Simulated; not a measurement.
# Li6Sm2Bi4, r2SCAN: a self-consistent calculation at fixed positions

Program: an electronic-structure code (development build), plane waves with its own PAW datasets. The cell is a known structure type with other elements put in, at an estimated volume. It was generated, and needn't be a real material.

## Input

Lengths are in Å, energies in eV and positions fractional. Keys for the starting density, mixing and convergence are left out.

```yaml
crystal:
  lattice:
    - [0.0, 8.1296908, 0.0]
    - [4.69368378, 0.0, 0.0]
    - [0.0, 0.0, 7.47718895]
  atoms:
    - { symbol: Li, position: [0.33335, 0.99995, 0.644] }
    - { symbol: Li, position: [0.83335, 0.49995, 0.644] }
    - { symbol: Li, position: [0.16665, 0.50005, 0.356] }
    - { symbol: Li, position: [0.66665, 5.0e-05, 0.356] }
    - { symbol: Li, position: [0.0, 0.0, 0.5] }
    - { symbol: Li, position: [0.5, 0.5, 0.5] }
    - { symbol: Sm, position: [0.0, 0.0, 0.0], spin: 5.0 }
    - { symbol: Sm, position: [0.5, 0.5, 0.0], spin: -5.0 }
    - { symbol: Bi, position: [0.33335, 0.99995, 0.25219] }
    - { symbol: Bi, position: [0.83335, 0.49995, 0.25219] }
    - { symbol: Bi, position: [0.16665, 0.50005, 0.74781] }
    - { symbol: Bi, position: [0.66665, 5.0e-05, 0.74781] }
kpoints:
  mp_grid: { grid: [3, 4, 3], shift: [0.0, 0.0, 0.0] }
magnetization:
  spin_polarized: true
scf:
  occupations: { method: fermi_dirac }
hamiltonian:
  pseudopotentials: { kind: paw }
  xc: r2scan
basis:
  ecutwfc: 500
```

## Result

- Free energy: -67401.1889 eV per cell, -5616.7657 eV per atom (its zero depends on the PAW datasets)
- Energy extrapolated to zero smearing: -67401.0885 eV per cell
- Valence electrons: 110
- k-points at the start of the run: 19
- Spin: collinear
- Total spin moment of the cell: about 0.0 μB

Electrons near each atom are the smooth valence density's integral over a sphere (radii in Å: Li 1.40, Sm 1.40, Bi 1.40). The spheres may overlap, only waves up to 11 Å⁻¹ are summed, and the values aren't ionic charges. The spin moments are the program's own, from other spheres that don't overlap.

| Atom | Electrons | Spin moment, μB |
|---|---|---|
| Li 1 | 2.72 | -0.01 |
| Li 2 | 2.72 | 0.01 |
| Li 3 | 2.72 | 0.01 |
| Li 4 | 2.72 | -0.01 |
| Li 5 | 2.47 | 0.00 |
| Li 6 | 2.47 | 0.00 |
| Sm 7 | 13.64 | 5.57 |
| Sm 8 | 13.64 | -5.57 |
| Bi 9 | 13.04 | 0.01 |
| Bi 10 | 13.04 | -0.01 |
| Bi 11 | 13.04 | -0.01 |
| Bi 12 | 13.04 | 0.01 |

Long-wave Fourier components of the smooth valence density, as its integral over the cell times exp(-iG·r), in electrons:

| h k l | d, Å | Re | Im |
|---|---|---|---|
| 0 0 1 | 7.477 | 15.6 | 0.00 |
| 1 1 0 | 4.065 | 1.02 | 0.00 |
| 1 -1 0 | 4.065 | 0.98 | 0.00 |
| 2 0 0 | 4.065 | 1.02 | 0.00 |
| 0 0 2 | 3.739 | -16.3 | 0.00 |
| 1 1 1 | 3.571 | -8.26 | 0.00 |
| 1 1 -1 | 3.571 | 46.1 | 0.00 |
| 1 -1 1 | 3.571 | -8.24 | 0.00 |
| 1 -1 -1 | 3.571 | 46.1 | 0.00 |
| 2 0 1 | 3.571 | 46.0 | 0.00 |
| 2 0 -1 | 3.571 | -8.23 | 0.00 |
| 1 1 2 | 2.752 | 29.2 | 0.00 |
| 1 1 -2 | 2.752 | 39.7 | 0.00 |
| 1 -1 2 | 2.752 | 29.2 | 0.00 |

This state isn't known to be the ground state. An open f shell has many self-consistent states, and a run often ends in a higher one.
